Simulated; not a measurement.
# F6Rb2KAl, r2SCAN: a self-consistent calculation at fixed positions

Program: an electronic-structure code (development build), plane waves with its own PAW datasets. The cell is a known structure type with other elements put in, at an estimated volume. It was generated, and needn't be a real material.

## Input

Lengths are in Å, energies in eV and positions fractional. Keys for the starting density, mixing and convergence are left out.

```yaml
crystal:
  lattice:
    - [0.0, 4.375249, 4.375249]
    - [4.375249, 0.0, 4.375249]
    - [4.375249, 4.375249, 0.0]
  atoms:
    - { symbol: F, position: [0.78, 0.22, 0.22] }
    - { symbol: F, position: [0.22, 0.78, 0.22] }
    - { symbol: F, position: [0.22, 0.78, 0.78] }
    - { symbol: F, position: [0.78, 0.22, 0.78] }
    - { symbol: F, position: [0.22, 0.22, 0.78] }
    - { symbol: F, position: [0.78, 0.78, 0.22] }
    - { symbol: Rb, position: [0.25, 0.25, 0.25] }
    - { symbol: Rb, position: [0.75, 0.75, 0.75] }
    - { symbol: K, position: [0.5, 0.5, 0.5] }
    - { symbol: Al, position: [0.0, 0.0, 0.0] }
kpoints:
  mp_grid: { grid: [4, 4, 4], shift: [0.0, 0.0, 0.0] }
magnetization:
  spin_polarized: false
scf:
  occupations: { method: fermi_dirac }
  lower_state_search: "off"
hamiltonian:
  pseudopotentials: { kind: paw }
  xc: r2scan
basis:
  ecutwfc: 500
```

## Result

- Free energy: -13513.8763 eV per cell, -1351.3876 eV per atom (its zero depends on the PAW datasets)
- Energy extrapolated to zero smearing: -13513.8763 eV per cell
- Valence electrons: 72
- k-points at the start of the run: 8
- Spin: not polarised

Electrons near each atom are the smooth valence density's integral over a sphere (radii in Å: F 0.96, Rb 1.40, K 1.40, Al 1.40). The spheres may overlap, only waves up to 11 Å⁻¹ are summed, and the values aren't ionic charges.

| Atom | Electrons |
|---|---|
| F 1 | 6.75 |
| F 2 | 6.75 |
| F 3 | 6.75 |
| F 4 | 6.75 |
| F 5 | 6.75 |
| F 6 | 6.75 |
| Rb 7 | 7.44 |
| Rb 8 | 7.44 |
| K 9 | 7.96 |
| Al 10 | 3.15 |

Long-wave Fourier components of the smooth valence density, as its integral over the cell times exp(-iG·r), in electrons:

| h k l | d, Å | Re | Im |
|---|---|---|---|
| 0 0 1 | 5.052 | 1.73 | 0.00 |
| 0 1 0 | 5.052 | 1.73 | 0.00 |
| 1 0 0 | 5.052 | 1.73 | 0.00 |
| 1 1 1 | 5.052 | 1.73 | 0.00 |
| 0 1 1 | 4.375 | 9.40 | 0.00 |
| 1 0 1 | 4.375 | 9.40 | 0.00 |
| 1 1 0 | 4.375 | 9.40 | 0.00 |
| 0 1 -1 | 3.094 | 4.58 | 0.00 |
| 1 0 -1 | 3.094 | 4.58 | 0.00 |
| 1 1 2 | 3.094 | 4.58 | 0.00 |
| 1 2 1 | 3.094 | 4.58 | 0.00 |
| 1 -1 0 | 3.094 | 4.58 | 0.00 |
| 2 1 1 | 3.094 | 4.58 | 0.00 |
| 0 1 2 | 2.638 | -5.99 | 0.00 |

This state isn't known to be the ground state.
